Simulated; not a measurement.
# Nd2Cu2Si2, PBE: a self-consistent calculation at fixed positions

Program: an electronic-structure code (development build), plane waves with its own PAW datasets. The cell is strained, with displaced atoms. It was generated, and needn't be a real material.

## Input

Lengths are in Å, energies in eV and positions fractional. Keys for the starting density, mixing and convergence are left out.

```yaml
crystal:
  lattice:
    - [4.236045, 0.026509, -0.036094]
    - [-2.095065, 3.639976, 0.035136]
    - [-0.067062, 0.036662, 7.843966]
  atoms:
    - { symbol: Nd, position: [0.974632, 0.981697, 0.012055] }
    - { symbol: Nd, position: [0.996112, 0.974761, 0.48792] }
    - { symbol: Cu, position: [0.302123, 0.647254, 0.246684] }
    - { symbol: Cu, position: [0.714266, 0.315861, 0.742964] }
    - { symbol: Si, position: [0.354724, 0.677769, 0.781539] }
    - { symbol: Si, position: [0.665912, 0.352737, 0.269759] }
kpoints:
  mp_grid: { grid: [5, 5, 3], shift: [0.5, 0.5, 0.5] }
magnetization:
  spin_polarized: false
scf:
  occupations: { method: fermi_dirac }
  lower_state_search: "off"
hamiltonian:
  pseudopotentials: { kind: paw }
  xc: pbe
basis:
  ecutwfc: 420
```

## Result

- Free energy: -29183.9496 eV per cell, -4863.9916 eV per atom (its zero depends on the PAW datasets)
- Energy extrapolated to zero smearing: -29183.3302 eV per cell
- Valence electrons: 74
- k-points at the start of the run: 38
- Spin: not polarised

Electrons near each atom are the smooth valence density's integral over a sphere (radii in Å: Nd 1.40, Cu 1.40, Si 1.40). The spheres may overlap, only waves up to 11 Å⁻¹ are summed, and the values aren't ionic charges.

| Atom | Electrons |
|---|---|
| Nd 1 | 11.54 |
| Nd 2 | 11.54 |
| Cu 3 | 18.73 |
| Cu 4 | 18.65 |
| Si 5 | 3.37 |
| Si 6 | 3.48 |

Long-wave Fourier components of the smooth valence density, as its integral over the cell times exp(-iG·r), in electrons:

| h k l | d, Å | Re | Im |
|---|---|---|---|
| 0 0 1 | 7.843 | -0.17 | -1.91 |
| 0 0 2 | 3.921 | -18.7 | -0.78 |
| 1 0 0 | 3.684 | 5.65 | 2.12 |
| 0 1 0 | 3.653 | -1.59 | 0.57 |
| 1 -1 0 | 3.644 | -6.85 | 2.85 |
| 1 0 -1 | 3.348 | 26.6 | -0.62 |
| 1 -1 -1 | 3.330 | -18.6 | 7.29 |
| 0 1 1 | 3.324 | 23.9 | 3.19 |
| 1 0 1 | 3.322 | -26.9 | -0.14 |
| 0 1 -1 | 3.299 | -23.6 | -1.21 |
| 1 -1 1 | 3.280 | 19.3 | -2.41 |
| 1 0 -2 | 2.699 | 18.5 | 0.41 |
| 1 -1 -2 | 2.696 | 30.6 | -4.74 |
| 0 1 2 | 2.686 | 24.6 | 3.61 |

This state isn't known to be the ground state.
